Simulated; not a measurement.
# Na8Cl7S, r2SCAN: a self-consistent calculation at fixed positions

Program: an electronic-structure code (development build), plane waves with its own PAW datasets. The cell is a crystal's, with a point defect. It was generated, and needn't be a real material.

## Input

Lengths are in Å, energies in eV and positions fractional. Keys for the starting density, mixing and convergence are left out.

```yaml
crystal:
  lattice:
    - [0.0, 5.68000477, 5.68000477]
    - [5.68000477, 0.0, 5.68000477]
    - [5.68000477, 5.68000477, 0.0]
  atoms:
    - { symbol: Na, position: [0.0, 0.0, 0.0] }
    - { symbol: Na, position: [0.0, 0.0, 0.5] }
    - { symbol: Na, position: [0.0, 0.5, 0.0] }
    - { symbol: Na, position: [0.0, 0.5, 0.5] }
    - { symbol: Na, position: [0.5, 0.0, 0.0] }
    - { symbol: Na, position: [0.5, 0.0, 0.5] }
    - { symbol: Na, position: [0.5, 0.5, 0.0] }
    - { symbol: Na, position: [0.5, 0.5, 0.5] }
    - { symbol: Cl, position: [0.25, 0.25, 0.25] }
    - { symbol: Cl, position: [0.25, 0.25, 0.75] }
    - { symbol: Cl, position: [0.25, 0.75, 0.25] }
    - { symbol: Cl, position: [0.25, 0.75, 0.75] }
    - { symbol: Cl, position: [0.75, 0.25, 0.25] }
    - { symbol: Cl, position: [0.75, 0.25, 0.75] }
    - { symbol: Cl, position: [0.75, 0.75, 0.25] }
    - { symbol: S, position: [0.75, 0.75, 0.75], spin: 1.0 }
kpoints:
  mp_grid: { grid: [3, 3, 3], shift: [0.0, 0.0, 0.0] }
magnetization:
  spin_polarized: true
scf:
  occupations: { method: gaussian, width: 0.0138 }
hamiltonian:
  pseudopotentials: { kind: paw }
  xc: r2scan
basis:
  ecutwfc: 500
```

## Result

- Free energy: -20429.3276 eV per cell, -1276.8330 eV per atom (its zero depends on the PAW datasets)
- Energy extrapolated to zero smearing: -20429.3276 eV per cell
- Valence electrons: 127
- k-points at the start of the run: 14 (the crystal's symmetry wasn't imposed)
- Spin: collinear
- Total spin moment of the cell: about 1.0 μB

Electrons near each atom are the smooth valence density's integral over a sphere (radii in Å: Na 1.40, Cl 1.28, S 1.32). The spheres may overlap, only waves up to 11 Å⁻¹ are summed, and the values aren't ionic charges. The spin moments are the program's own, from other spheres that don't overlap.

| Atom | Electrons | Spin moment, μB |
|---|---|---|
| Na 1 | 8.23 | 0.00 |
| Na 2 | 8.25 | 0.00 |
| Na 3 | 8.25 | 0.00 |
| Na 4 | 8.23 | 0.01 |
| Na 5 | 8.23 | 0.01 |
| Na 6 | 8.25 | 0.00 |
| Na 7 | 8.25 | 0.00 |
| Na 8 | 8.23 | 0.00 |
| Cl 9 | 6.25 | 0.00 |
| Cl 10 | 6.25 | 0.02 |
| Cl 11 | 6.25 | 0.02 |
| Cl 12 | 6.25 | 0.00 |
| Cl 13 | 6.25 | 0.00 |
| Cl 14 | 6.25 | 0.02 |
| Cl 15 | 6.25 | 0.02 |
| S 16 | 5.11 | 0.68 |

Long-wave Fourier components of the smooth valence density, as its integral over the cell times exp(-iG·r), in electrons:

| h k l | d, Å | Re | Im |
|---|---|---|---|
| 0 0 1 | 6.559 | 0.00 | -1.03 |
| 0 1 0 | 6.559 | 0.00 | -1.03 |
| 1 0 0 | 6.559 | 0.00 | -1.03 |
| 1 1 1 | 6.559 | 0.00 | 1.03 |
| 0 1 1 | 5.680 | 0.86 | 0.00 |
| 1 0 1 | 5.680 | 1.12 | 0.00 |
| 1 1 0 | 5.680 | 1.12 | 0.00 |
| 0 1 -1 | 4.016 | -1.14 | 0.00 |
| 1 0 -1 | 4.016 | -0.97 | 0.00 |
| 1 1 2 | 4.016 | -0.97 | 0.00 |
| 1 2 1 | 4.016 | -0.97 | 0.00 |
| 1 -1 0 | 4.016 | -0.97 | 0.00 |
| 2 1 1 | 4.016 | -1.14 | 0.00 |
| 0 1 2 | 3.425 | 0.00 | 0.79 |

This state isn't known to be the ground state.
